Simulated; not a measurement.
# Pd2As4, a composed functional: a self-consistent calculation at fixed positions

Program: an electronic-structure code (development build), plane waves with its own PAW datasets. The cell is a known structure type with other elements put in, at an estimated volume. It was generated, and needn't be a real material.

## Input

Lengths are in Å, energies in eV and positions fractional. Keys for the starting density, mixing and convergence are left out.

```yaml
crystal:
  lattice:
    - [4.867039, 0.0, 0.0]
    - [0.0, 5.927839, 0.0]
    - [0.0, 0.0, 3.62591]
  atoms:
    - { symbol: Pd, position: [0.0, 0.0, 0.0] }
    - { symbol: Pd, position: [0.5, 0.5, 0.5] }
    - { symbol: As, position: [0.2017, 0.3691, 0.0] }
    - { symbol: As, position: [0.7983, 0.6309, 0.0] }
    - { symbol: As, position: [0.7017, 0.1309, 0.5] }
    - { symbol: As, position: [0.2983, 0.8691, 0.5] }
kpoints:
  mp_grid: { grid: [4, 3, 5], shift: [0.0, 0.5, 0.0] }
magnetization:
  spin_polarized: false
scf:
  occupations: { method: cold, width: 0.0592 }
  lower_state_search: "off"
hamiltonian:
  pseudopotentials: { kind: paw }
  xc: { exchange: { rpw86: 0.1, rpbe: 0.9 }, correlation: pbe }
basis:
  ecutwfc: 420
```

## Result

- Free energy: -33428.0107 eV per cell, -5571.3351 eV per atom (its zero depends on the PAW datasets)
- Energy extrapolated to zero smearing: -33428.0100 eV per cell
- Valence electrons: 96
- k-points at the start of the run: 18
- Spin: not polarised

Electrons near each atom are the smooth valence density's integral over a sphere (radii in Å: Pd 1.40, As 1.40). The spheres may overlap, only waves up to 11 Å⁻¹ are summed, and the values aren't ionic charges.

| Atom | Electrons |
|---|---|
| Pd 1 | 17.79 |
| Pd 2 | 17.79 |
| As 3 | 14.26 |
| As 4 | 14.26 |
| As 5 | 14.26 |
| As 6 | 14.26 |

Long-wave Fourier components of the smooth valence density, as the integral over the cell of the density times exp(-iG·r), in electrons:

| h k l | d, Å | Re | Im |
|---|---|---|---|
| 1 1 0 | 3.762 | 17.7 | 0.00 |
| 1 -1 0 | 3.762 | 17.7 | 0.00 |
| 0 1 1 | 3.093 | -4.03 | 0.00 |
| 0 1 -1 | 3.093 | -4.03 | 0.00 |
| 0 2 0 | 2.964 | 20.1 | 0.00 |
| 1 0 1 | 2.908 | 34.4 | 0.00 |
| 1 0 -1 | 2.908 | 34.4 | 0.00 |
| 1 1 1 | 2.611 | -25.4 | 0.00 |
| 1 1 -1 | 2.611 | -25.4 | 0.00 |
| 1 -1 1 | 2.611 | 25.4 | 0.00 |
| 1 -1 -1 | 2.611 | 25.4 | 0.00 |
| 1 2 0 | 2.531 | 33.7 | 0.00 |
| 1 -2 0 | 2.531 | -33.7 | 0.00 |
| 2 0 0 | 2.433 | -9.21 | 0.00 |

This state isn't known to be the ground state.
